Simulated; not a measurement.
# O6Cu3LuBa2, a composed functional: a self-consistent calculation at fixed positions

Program: an electronic-structure code (development build), plane waves with its own PAW datasets. The cell is strained, with displaced atoms. It was generated, and needn't be a real material.

## Input

Lengths are in Å, energies in eV and positions fractional. Keys for the starting density, mixing and convergence are left out.

```yaml
crystal:
  lattice:
    - [3.879466, -0.003241, 0.00893]
    - [-0.003241, 3.942, -0.027304]
    - [0.027538, -0.084196, 11.936756]
  atoms:
    - { symbol: O, position: [0.990851, 0.004684, 0.156193] }
    - { symbol: O, position: [0.003899, 0.991167, 0.851337] }
    - { symbol: Cu, position: [0.006054, 0.983749, 0.373158] }
    - { symbol: Cu, position: [0.980867, 0.982334, 0.633371] }
    - { symbol: Lu, position: [0.478694, 0.508571, 0.500038] }
    - { symbol: Ba, position: [0.506765, 0.505965, 0.19805] }
    - { symbol: Ba, position: [0.539384, 0.499413, 0.801922] }
    - { symbol: Cu, position: [0.971849, 0.008971, 0.996823] }
    - { symbol: O, position: [0.997289, 0.497146, 0.393839] }
    - { symbol: O, position: [0.528614, 0.013165, 0.378] }
    - { symbol: O, position: [0.989774, 0.5158, 0.613083] }
    - { symbol: O, position: [0.496836, 0.002649, 0.623066] }
kpoints:
  mp_grid: { grid: [5, 5, 2], shift: [0.5, 0.0, 0.0] }
magnetization:
  spin_polarized: false
scf:
  occupations: { method: fermi_dirac }
  lower_state_search: "off"
hamiltonian:
  pseudopotentials: { kind: paw }
  xc: { exchange: r2scan, correlation: pbe }
basis:
  ecutwfc: 500
```

## Result

- Free energy: -49981.8320 eV per cell, -4165.1527 eV per atom (its zero depends on the PAW datasets)
- Energy extrapolated to zero smearing: -49981.7936 eV per cell
- Valence electrons: 138
- k-points at the start of the run: 26
- Spin: not polarised

Electrons near each atom are the smooth valence density's integral over a sphere (radii in Å: O 0.95, Cu 1.40, Lu 1.40, Ba 1.40). The spheres may overlap, only waves up to 11 Å⁻¹ are summed, and the values aren't ionic charges.

| Atom | Electrons |
|---|---|
| O 1 | 5.63 |
| O 2 | 5.70 |
| Cu 3 | 19.08 |
| Cu 4 | 19.14 |
| Lu 5 | 22.88 |
| Ba 6 | 7.36 |
| Ba 7 | 7.36 |
| Cu 8 | 19.13 |
| O 9 | 5.74 |
| O 10 | 5.73 |
| O 11 | 5.74 |
| O 12 | 5.72 |

Long-wave Fourier components of the smooth valence density, as its integral over the cell times exp(-iG·r), in electrons:

| h k l | d, Å | Re | Im |
|---|---|---|---|
| 0 0 1 | 11.936 | -36.0 | 0.95 |
| 0 0 2 | 5.968 | 24.5 | 0.84 |
| 0 0 3 | 3.979 | 14.2 | -0.21 |
| 0 1 0 | 3.942 | 28.6 | 3.77 |
| 1 0 0 | 3.879 | 28.8 | 4.39 |
| 0 1 -1 | 3.759 | 17.9 | -4.50 |
| 0 1 1 | 3.727 | 16.0 | -3.57 |
| 1 0 1 | 3.694 | 13.5 | 4.86 |
| 1 0 -1 | 3.684 | 17.3 | 3.37 |
| 0 1 -2 | 3.310 | -4.02 | -1.07 |
| 0 1 2 | 3.268 | -2.58 | 0.70 |
| 1 0 2 | 3.260 | 1.03 | 0.21 |
| 1 0 -2 | 3.246 | -1.82 | -1.79 |
| 0 0 4 | 2.984 | -19.5 | 5.03 |

This state isn't known to be the ground state.
